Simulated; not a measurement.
# V2Cl4, r2SCAN: a self-consistent calculation at fixed positions

Program: an electronic-structure code (development build), plane waves with its own PAW datasets. The cell is a known structure type with other elements put in, at an estimated volume. It was generated, and needn't be a real material.

## Input

Lengths are in Å, energies in eV and positions fractional. Keys for the starting density, mixing and convergence are left out.

```yaml
crystal:
  lattice:
    - [5.87982042, 0.0, 0.0]
    - [0.0, 5.87982042, 0.0]
    - [0.0, 0.0, 3.86510981]
  atoms:
    - { symbol: V, position: [0.0, 0.0, 0.0], spin: 3.0 }
    - { symbol: V, position: [0.5, 0.5, 0.5], spin: 3.0 }
    - { symbol: Cl, position: [0.304, 0.304, 0.0] }
    - { symbol: Cl, position: [0.696, 0.696, 0.0] }
    - { symbol: Cl, position: [0.804, 0.196, 0.5] }
    - { symbol: Cl, position: [0.196, 0.804, 0.5] }
kpoints:
  mp_grid: { grid: [3, 3, 5], shift: [0.5, 0.5, 0.0] }
magnetization:
  spin_polarized: true
scf:
  occupations: { method: fermi_dirac }
hamiltonian:
  pseudopotentials: { kind: paw }
  xc: r2scan
basis:
  ecutwfc: 500
```

## Result

- Free energy: -10178.1535 eV per cell, -1696.3589 eV per atom (its zero depends on the PAW datasets)
- Energy extrapolated to zero smearing: -10178.1535 eV per cell
- Valence electrons: 54
- k-points at the start of the run: 9
- Spin: collinear
- Total spin moment of the cell: about 6.0 μB

Electrons near each atom are the smooth valence density's integral over a sphere (radii in Å: V 1.40, Cl 1.28). The spheres may overlap, only waves up to 11 Å⁻¹ are summed, and the values aren't ionic charges. The spin moments are the program's own, from other spheres that don't overlap.

| Atom | Electrons | Spin moment, μB |
|---|---|---|
| V 1 | 11.83 | 2.53 |
| V 2 | 11.83 | 2.53 |
| Cl 3 | 6.29 | 0.00 |
| Cl 4 | 6.29 | 0.00 |
| Cl 5 | 6.29 | 0.00 |
| Cl 6 | 6.29 | 0.00 |

Long-wave Fourier components of the smooth valence density, as the integral over the cell of the density times exp(-iG·r), in electrons:

| h k l | d, Å | Re | Im |
|---|---|---|---|
| 1 1 0 | 4.158 | 21.9 | 0.00 |
| 1 -1 0 | 4.158 | 21.9 | 0.00 |
| 0 1 1 | 3.230 | 12.3 | 0.00 |
| 0 1 -1 | 3.230 | 12.3 | 0.00 |
| 1 0 1 | 3.230 | 12.3 | 0.00 |
| 1 0 -1 | 3.230 | 12.3 | 0.00 |
| 0 2 0 | 2.940 | 5.96 | 0.00 |
| 2 0 0 | 2.940 | 5.96 | 0.00 |
| 1 1 1 | 2.831 | -11.4 | 0.00 |
| 1 1 -1 | 2.831 | -11.4 | 0.00 |
| 1 -1 1 | 2.831 | 11.4 | 0.00 |
| 1 -1 -1 | 2.831 | 11.4 | 0.00 |
| 1 2 0 | 2.630 | 6.73 | 0.00 |
| 1 -2 0 | 2.630 | -6.73 | 0.00 |

This state isn't known to be the ground state.
